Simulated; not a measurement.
# Sc4Si8Rh4, PBE: a self-consistent calculation at fixed positions

Program: an electronic-structure code (development build), plane waves with its own PAW datasets. The cell is strained, with displaced atoms. It was generated, and needn't be a real material.

## Input

Lengths are in Å, energies in eV and positions fractional. Keys for the starting density, mixing and convergence are left out.

```yaml
crystal:
  lattice:
    - [6.268387, 0.147258, -0.0241]
    - [0.094201, 4.03548, 0.005818]
    - [-0.036453, 0.013756, 9.373017]
  atoms:
    - { symbol: Sc, position: [0.225855, 0.271265, 0.323486] }
    - { symbol: Sc, position: [0.259886, 0.719987, 0.80964] }
    - { symbol: Sc, position: [0.765116, 0.255239, 0.177759] }
    - { symbol: Sc, position: [0.751699, 0.735498, 0.69867] }
    - { symbol: Si, position: [0.249108, 0.237292, 0.026972] }
    - { symbol: Si, position: [0.259403, 0.745888, 0.531981] }
    - { symbol: Si, position: [0.75771, 0.237141, 0.453159] }
    - { symbol: Si, position: [0.74911, 0.726168, 0.982773] }
    - { symbol: Rh, position: [0.608263, 0.250025, 0.912053] }
    - { symbol: Rh, position: [0.931194, 0.672195, 0.401486] }
    - { symbol: Rh, position: [0.050144, 0.259255, 0.574491] }
    - { symbol: Rh, position: [0.417204, 0.728084, 0.103914] }
    - { symbol: Si, position: [0.946872, 0.27812, 0.842319] }
    - { symbol: Si, position: [0.539541, 0.766185, 0.36305] }
    - { symbol: Si, position: [0.469171, 0.283027, 0.650848] }
    - { symbol: Si, position: [0.062849, 0.767483, 0.164547] }
kpoints:
  mp_grid: { grid: [3, 5, 2], shift: [0.0, 0.5, 0.5] }
magnetization:
  spin_polarized: false
scf:
  occupations: { method: fermi_dirac }
  lower_state_search: "off"
hamiltonian:
  pseudopotentials: { kind: paw }
  xc: pbe
basis:
  ecutwfc: 420
```

## Result

- Free energy: -39251.7919 eV per cell, -2453.2370 eV per atom (its zero depends on the PAW datasets)
- Energy extrapolated to zero smearing: -39251.7214 eV per cell
- Valence electrons: 144
- k-points at the start of the run: 15
- Spin: not polarised

Electrons near each atom are the smooth valence density's integral over a sphere (radii in Å: Sc 1.40, Si 1.40, Rh 1.40). The spheres may overlap, only waves up to 11 Å⁻¹ are summed, and the values aren't ionic charges.

| Atom | Electrons |
|---|---|
| Sc 1 | 9.94 |
| Sc 2 | 9.73 |
| Sc 3 | 9.83 |
| Sc 4 | 9.80 |
| Si 5 | 3.72 |
| Si 6 | 3.89 |
| Si 7 | 4.32 |
| Si 8 | 4.04 |
| Rh 9 | 16.86 |
| Rh 10 | 17.01 |
| Rh 11 | 16.87 |
| Rh 12 | 16.74 |
| Si 13 | 3.80 |
| Si 14 | 3.60 |
| Si 15 | 3.51 |
| Si 16 | 3.82 |

Long-wave Fourier components of the smooth valence density, as its integral over the cell times exp(-iG·r), in electrons:

| h k l | d, Å | Re | Im |
|---|---|---|---|
| 0 0 1 | 9.373 | -1.04 | -2.97 |
| 1 0 0 | 6.263 | 4.86 | 3.76 |
| 1 0 -1 | 5.226 | -33.3 | 5.10 |
| 1 0 1 | 5.189 | -41.0 | 0.45 |
| 0 0 2 | 4.686 | 4.82 | 2.00 |
| 0 1 0 | 4.032 | -12.7 | -1.71 |
| 1 0 -2 | 3.766 | 6.33 | -2.38 |
| 1 0 2 | 3.738 | -2.20 | 3.84 |
| 0 1 1 | 3.708 | 7.09 | 3.81 |
| 0 1 -1 | 3.700 | 0.76 | -0.80 |
| 1 1 0 | 3.465 | 1.40 | -5.30 |
| 1 -1 0 | 3.320 | -9.90 | 4.78 |
| 1 1 -1 | 3.252 | 31.3 | 1.29 |
| 1 1 1 | 3.248 | 26.5 | 6.83 |

This state isn't known to be the ground state.
